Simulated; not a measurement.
# Pd2Lu, r2SCAN: a self-consistent calculation at fixed positions

Program: an electronic-structure code (development build), plane waves with its own PAW datasets. The cell is a known structure type with other elements put in, then strained and with its atoms displaced. It was generated, and needn't be a real material.

## Input

Lengths are in Å, energies in eV and positions fractional. Keys for the starting density, mixing and convergence are left out.

```yaml
crystal:
  lattice:
    - [-0.027082, 4.141554, 0.068744]
    - [4.012004, -0.027082, 0.015204]
    - [1.97476, 1.977203, -4.465039]
  atoms:
    - { symbol: Pd, position: [0.768932, 0.245438, 0.487565] }
    - { symbol: Pd, position: [0.181045, 0.802668, 0.496908] }
    - { symbol: Lu, position: [0.98179, 0.966968, 0.014041] }
kpoints:
  mp_grid: { grid: [5, 5, 4], shift: [0.0, 0.0, 0.0] }
magnetization:
  spin_polarized: false
scf:
  occupations: { method: gaussian, width: 0.0341 }
  lower_state_search: "off"
hamiltonian:
  pseudopotentials: { kind: paw }
  xc: r2scan
basis:
  ecutwfc: 500
```

## Result

- Free energy: -28715.9715 eV per cell, -9571.9905 eV per atom (its zero depends on the PAW datasets)
- Energy extrapolated to zero smearing: -28715.9708 eV per cell
- Valence electrons: 61
- k-points at the start of the run: 51
- Spin: not polarised

Electrons near each atom are the smooth valence density's integral over a sphere (radii in Å: Pd 1.40, Lu 1.40). The spheres may overlap, only waves up to 11 Å⁻¹ are summed, and the values aren't ionic charges.

| Atom | Electrons |
|---|---|
| Pd 1 | 17.28 |
| Pd 2 | 17.29 |
| Lu 3 | 22.70 |

Long-wave Fourier components of the smooth valence density, as its integral over the cell times exp(-iG·r), in electrons:

| h k l | d, Å | Re | Im |
|---|---|---|---|
| 0 0 1 | 4.505 | -9.11 | -3.28 |
| 1 0 0 | 3.812 | 26.5 | 3.37 |
| 1 0 1 | 3.713 | 12.6 | -0.85 |
| 0 1 0 | 3.676 | 23.2 | 3.17 |
| 0 1 1 | 3.654 | 13.2 | 2.81 |
| 1 -1 0 | 2.900 | -2.57 | -7.77 |
| 1 1 1 | 2.861 | -6.01 | 2.66 |
| 1 0 -1 | 2.472 | 8.94 | 2.42 |
| 1 -1 -1 | 2.459 | 31.6 | 4.29 |
| 1 1 0 | 2.448 | 33.5 | 4.87 |
| 1 -1 1 | 2.419 | 30.8 | 3.37 |
| 0 1 -1 | 2.413 | 11.4 | 4.87 |
| 0 1 2 | 2.395 | 19.1 | 0.21 |
| 1 0 2 | 2.392 | 18.5 | 0.11 |

This state isn't known to be the ground state.
